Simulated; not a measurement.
# Ca4O8I2, r2SCAN: a self-consistent calculation at fixed positions

Program: an electronic-structure code (development build), plane waves with its own PAW datasets. The cell is a known structure type with other elements put in, then strained and with its atoms displaced. It was generated, and needn't be a real material.

## Input

Lengths are in Å, energies in eV and positions fractional. Keys for the starting density, mixing and convergence are left out.

```yaml
crystal:
  lattice:
    - [3.325308, 5.242699, -0.00088]
    - [3.318641, -5.238475, 0.003148]
    - [-0.002763, 0.003111, -8.091774]
  atoms:
    - { symbol: Ca, position: [0.209417, 0.806013, 0.74562] }
    - { symbol: Ca, position: [0.84481, 0.209733, 0.264538] }
    - { symbol: O, position: [0.718267, 0.789423, 0.739186] }
    - { symbol: O, position: [0.28245, 0.190077, 0.253592] }
    - { symbol: O, position: [0.836866, 0.747033, 0.227408] }
    - { symbol: O, position: [0.17056, 0.269803, 0.747895] }
    - { symbol: O, position: [0.247232, 0.73807, 0.436033] }
    - { symbol: O, position: [0.762087, 0.252949, 0.951523] }
    - { symbol: O, position: [0.794571, 0.235496, 0.55866] }
    - { symbol: O, position: [0.256724, 0.736129, 0.03977] }
    - { symbol: Ca, position: [0.488285, 0.498312, 0.984449] }
    - { symbol: Ca, position: [0.524267, 0.524292, 0.500594] }
    - { symbol: I, position: [0.842353, 0.180164, 0.751846] }
    - { symbol: I, position: [0.1499, 0.840944, 0.265818] }
kpoints:
  mp_grid: { grid: [3, 3, 3], shift: [0.0, 0.5, 0.0] }
magnetization:
  spin_polarized: false
scf:
  occupations: { method: fermi_dirac }
  lower_state_search: "off"
hamiltonian:
  pseudopotentials: { kind: paw }
  xc: r2scan
basis:
  ecutwfc: 500
```

## Result

- Free energy: -26884.1915 eV per cell, -1920.2994 eV per atom (its zero depends on the PAW datasets)
- Energy extrapolated to zero smearing: -26884.0458 eV per cell
- Valence electrons: 122
- k-points at the start of the run: 14
- Spin: not polarised

Electrons near each atom are the smooth valence density's integral over a sphere (radii in Å: Ca 1.40, O 0.95, I 1.40). The spheres may overlap, only waves up to 11 Å⁻¹ are summed, and the values aren't ionic charges.

| Atom | Electrons |
|---|---|
| Ca 1 | 8.27 |
| Ca 2 | 8.26 |
| O 3 | 5.56 |
| O 4 | 5.64 |
| O 5 | 5.77 |
| O 6 | 5.71 |
| O 7 | 5.86 |
| O 8 | 5.78 |
| O 9 | 5.97 |
| O 10 | 5.59 |
| Ca 11 | 8.25 |
| Ca 12 | 8.25 |
| I 13 | 16.65 |
| I 14 | 16.24 |

Long-wave Fourier components of the smooth valence density, as its integral over the cell times exp(-iG·r), in electrons:

| h k l | d, Å | Re | Im |
|---|---|---|---|
| 0 0 1 | 8.092 | -1.62 | 1.34 |
| 1 0 0 | 5.615 | 11.8 | -0.42 |
| 0 1 0 | 5.608 | 4.52 | 0.41 |
| 1 -1 0 | 5.241 | -11.2 | 3.83 |
| 1 0 -1 | 4.613 | 14.5 | 2.60 |
| 1 0 1 | 4.613 | -18.7 | -3.30 |
| 0 1 -1 | 4.612 | -17.9 | 1.24 |
| 0 1 1 | 4.607 | 14.3 | -3.56 |
| 1 -1 1 | 4.400 | -24.7 | -2.61 |
| 1 -1 -1 | 4.397 | 25.1 | 2.03 |
| 0 0 2 | 4.046 | -28.2 | 3.45 |
| 1 1 0 | 3.322 | 45.4 | -5.44 |
| 1 0 -2 | 3.283 | -33.8 | 1.30 |
| 0 1 -2 | 3.283 | -28.2 | 1.93 |

This state isn't known to be the ground state.
